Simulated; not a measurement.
# Nd2Co2SiC, PBEsol: a self-consistent calculation at fixed positions

Program: an electronic-structure code (development build), plane waves with its own PAW datasets. The cell is strained, with displaced atoms. It was generated, and needn't be a real material.

## Input

Lengths are in Å, energies in eV and positions fractional. Keys for the starting density, mixing and convergence are left out.

```yaml
crystal:
  lattice:
    - [-1.915405, 2.987214, 4.338481]
    - [3.855355, 0.013668, 0.001612]
    - [1.936343, 3.019151, -4.350986]
  atoms:
    - { symbol: Nd, position: [0.3153, 0.78141, 0.713497] }
    - { symbol: Nd, position: [0.687061, 0.190173, 0.296529] }
    - { symbol: Co, position: [0.800847, 0.508554, 0.783616] }
    - { symbol: Co, position: [0.217362, 0.497577, 0.204566] }
    - { symbol: Si, position: [0.000721, 0.993842, 0.991882] }
    - { symbol: C, position: [0.507748, 0.50944, 0.488349] }
kpoints:
  mp_grid: { grid: [4, 5, 4], shift: [0.0, 0.5, 0.0] }
magnetization:
  spin_polarized: false
scf:
  occupations: { method: fermi_dirac }
  lower_state_search: "off"
hamiltonian:
  pseudopotentials: { kind: paw }
  xc: pbesol
total_charge: 1
basis:
  ecutwfc: 420
```

## Result

- Free energy: -25539.9031 eV per cell, -4256.6505 eV per atom (its zero depends on the PAW datasets)
- Energy extrapolated to zero smearing: -25539.3177 eV per cell
- Valence electrons: 69
- k-points at the start of the run: 42
- Spin: not polarised

Electrons near each atom are the smooth valence density's integral over a sphere (radii in Å: Nd 1.40, Co 1.39, Si 1.40, C 1.06). The spheres may overlap, only waves up to 11 Å⁻¹ are summed, and the values aren't ionic charges.

| Atom | Electrons |
|---|---|
| Nd 1 | 11.47 |
| Nd 2 | 11.51 |
| Co 3 | 17.33 |
| Co 4 | 17.37 |
| Si 5 | 3.53 |
| C 6 | 4.03 |

Long-wave Fourier components of the smooth valence density, as its integral over the cell times exp(-iG·r), in electrons:

| h k l | d, Å | Re | Im |
|---|---|---|---|
| 0 0 1 | 4.951 | 1.40 | 0.33 |
| 1 0 0 | 4.931 | -0.96 | -0.23 |
| 1 0 -1 | 4.346 | 19.7 | -3.65 |
| 0 1 0 | 3.525 | -23.9 | 1.16 |
| 1 -1 -1 | 3.523 | -22.5 | 1.68 |
| 0 1 1 | 3.255 | -17.8 | -0.81 |
| 1 -1 0 | 3.234 | -16.2 | 1.57 |
| 1 0 1 | 3.003 | -5.61 | 0.06 |
| 1 0 -2 | 2.614 | 12.6 | 0.08 |
| 1 -1 -2 | 2.607 | 5.04 | 0.04 |
| 2 0 -1 | 2.605 | 14.2 | -0.51 |
| 1 1 0 | 2.603 | 4.06 | 0.99 |
| 0 1 -1 | 2.598 | 6.68 | 1.10 |
| 2 -1 -1 | 2.591 | 4.60 | -0.10 |

This state isn't known to be the ground state.
